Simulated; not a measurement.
# O7Mg2As2, r2SCAN: a self-consistent calculation at fixed positions

Program: an electronic-structure code (development build), plane waves with its own PAW datasets. The cell is a known structure type with other elements put in, at an estimated volume. It was generated, and needn't be a real material.

## Input

Lengths are in Å, energies in eV and positions fractional. Keys for the starting density, mixing and convergence are left out.

```yaml
crystal:
  lattice:
    - [3.271828, 4.174227, 0.0]
    - [3.271828, -4.174227, 0.0]
    - [1.106251, 0.0, -4.410676]
  atoms:
    - { symbol: O, position: [0.0, 0.0, 0.0] }
    - { symbol: O, position: [0.388, 0.078, 0.29] }
    - { symbol: O, position: [0.922, 0.612, 0.71] }
    - { symbol: O, position: [0.612, 0.922, 0.71] }
    - { symbol: O, position: [0.078, 0.388, 0.29] }
    - { symbol: Mg, position: [0.306, 0.694, 0.5] }
    - { symbol: Mg, position: [0.694, 0.306, 0.5] }
    - { symbol: As, position: [0.217, 0.217, 0.105] }
    - { symbol: As, position: [0.783, 0.783, 0.895] }
    - { symbol: O, position: [0.405, 0.405, 0.778] }
    - { symbol: O, position: [0.595, 0.595, 0.222] }
kpoints:
  mp_grid: { grid: [4, 4, 4], shift: [0.0, 0.0, 0.5] }
magnetization:
  spin_polarized: false
scf:
  occupations: { method: fermi_dirac }
  lower_state_search: "off"
hamiltonian:
  pseudopotentials: { kind: paw }
  xc: r2scan
basis:
  ecutwfc: 500
```

## Result

- Free energy: -17564.3669 eV per cell, -1596.7606 eV per atom (its zero depends on the PAW datasets)
- Energy extrapolated to zero smearing: -17564.3669 eV per cell
- Valence electrons: 92
- k-points at the start of the run: 20
- Spin: not polarised

Electrons near each atom are the smooth valence density's integral over a sphere (radii in Å: O 0.95, Mg 1.40, As 1.40). The spheres may overlap, only waves up to 11 Å⁻¹ are summed, and the values aren't ionic charges.

| Atom | Electrons |
|---|---|
| O 1 | 6.20 |
| O 2 | 6.03 |
| O 3 | 6.03 |
| O 4 | 6.03 |
| O 5 | 6.03 |
| Mg 6 | 9.55 |
| Mg 7 | 9.55 |
| As 8 | 18.28 |
| As 9 | 18.28 |
| O 10 | 5.92 |
| O 11 | 5.92 |

Long-wave Fourier components of the smooth valence density, as its integral over the cell times exp(-iG·r), in electrons:

| h k l | d, Å | Re | Im |
|---|---|---|---|
| 0 1 0 | 5.053 | -3.20 | 0.00 |
| 1 0 0 | 5.053 | -3.20 | 0.00 |
| 0 0 1 | 4.411 | 4.18 | 0.00 |
| 1 -1 0 | 4.174 | 18.9 | 0.00 |
| 0 1 1 | 3.696 | -6.37 | 0.00 |
| 1 0 1 | 3.696 | -6.37 | 0.00 |
| 1 1 0 | 3.174 | -14.4 | 0.00 |
| 0 1 -1 | 3.043 | 27.7 | 0.00 |
| 1 0 -1 | 3.043 | 27.7 | 0.00 |
| 1 -1 1 | 3.032 | 34.1 | 0.00 |
| 1 -1 -1 | 3.032 | 34.1 | 0.00 |
| 1 1 1 | 2.937 | -35.3 | 0.00 |
| 1 -2 0 | 2.549 | 10.7 | 0.00 |
| 2 -1 0 | 2.549 | 10.7 | 0.00 |

This state isn't known to be the ground state.
